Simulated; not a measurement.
# Ce3Pd3Mg3, PBE: a self-consistent calculation at fixed positions

Program: an electronic-structure code (development build), plane waves with its own PAW datasets. The cell is strained, with displaced atoms. It was generated, and needn't be a real material.

## Input

Lengths are in Å, energies in eV and positions fractional. Keys for the starting density, mixing and convergence are left out.

```yaml
crystal:
  lattice:
    - [3.927564, 6.443523, 0.296383]
    - [-4.054135, 6.516599, 0.072706]
    - [0.119628, 0.113967, 4.198287]
  atoms:
    - { symbol: Ce, position: [0.589476, 0.41693, 0.487785] }
    - { symbol: Ce, position: [0.398899, 0.025296, 0.484972] }
    - { symbol: Ce, position: [0.994451, 0.601129, 0.486737] }
    - { symbol: Pd, position: [0.989195, 0.026242, 0.541163] }
    - { symbol: Mg, position: [0.263993, 0.734281, 0.99724] }
    - { symbol: Mg, position: [0.731394, 0.020157, 0.006408] }
    - { symbol: Mg, position: [0.003223, 0.218512, 0.025177] }
    - { symbol: Pd, position: [0.324951, 0.319884, 0.914433] }
    - { symbol: Pd, position: [0.66888, 0.675185, 0.014494] }
kpoints:
  mp_grid: { grid: [3, 3, 4], shift: [0.0, 0.0, 0.0] }
magnetization:
  spin_polarized: true
scf:
  occupations: { method: methfessel_paxton, width: 0.072 }
hamiltonian:
  pseudopotentials: { kind: paw }
  xc: pbe
basis:
  ecutwfc: 420
```

## Result

- Free energy: -46420.8023 eV per cell, -5157.8669 eV per atom (its zero depends on the PAW datasets)
- Energy extrapolated to zero smearing: -46420.8028 eV per cell
- Valence electrons: 120
- k-points at the start of the run: 19
- Spin: collinear
- Total spin moment of the cell: about 3.0 μB

Electrons near each atom are the smooth valence density's integral over a sphere (radii in Å: Ce 1.40, Pd 1.40, Mg 1.40). The spheres may overlap, only waves up to 11 Å⁻¹ are summed, and the values aren't ionic charges. The spin moments are the program's own, from other spheres that don't overlap.

| Atom | Electrons | Spin moment, μB |
|---|---|---|
| Ce 1 | 9.32 | 0.83 |
| Ce 2 | 9.34 | 0.73 |
| Ce 3 | 9.27 | 0.89 |
| Pd 4 | 17.31 | 0.00 |
| Mg 5 | 8.94 | 0.02 |
| Mg 6 | 9.03 | 0.01 |
| Mg 7 | 9.09 | 0.01 |
| Pd 8 | 17.32 | -0.02 |
| Pd 9 | 17.25 | -0.02 |

Long-wave Fourier components of the smooth valence density, as its integral over the cell times exp(-iG·r), in electrons:

| h k l | d, Å | Re | Im |
|---|---|---|---|
| 0 1 0 | 6.852 | 5.14 | -4.60 |
| 1 0 0 | 6.723 | 1.90 | 0.37 |
| 1 1 0 | 6.472 | 1.12 | -1.39 |
| 0 0 1 | 4.188 | 15.9 | 6.47 |
| 1 -1 0 | 3.985 | 26.7 | 5.54 |
| 1 2 0 | 3.829 | 23.4 | -0.46 |
| 2 1 0 | 3.761 | 25.6 | -2.78 |
| 1 0 1 | 3.686 | -7.36 | 0.60 |
| 1 1 1 | 3.610 | -20.8 | -0.58 |
| 0 1 -1 | 3.605 | -17.5 | 2.52 |
| 0 1 1 | 3.543 | -4.63 | 3.83 |
| 1 0 -1 | 3.437 | -21.2 | 0.43 |
| 1 1 -1 | 3.429 | -6.72 | -1.06 |
| 0 2 0 | 3.426 | -0.92 | -13.2 |

This state isn't known to be the ground state. An open f shell has many self-consistent states, and a run often ends in a higher one.
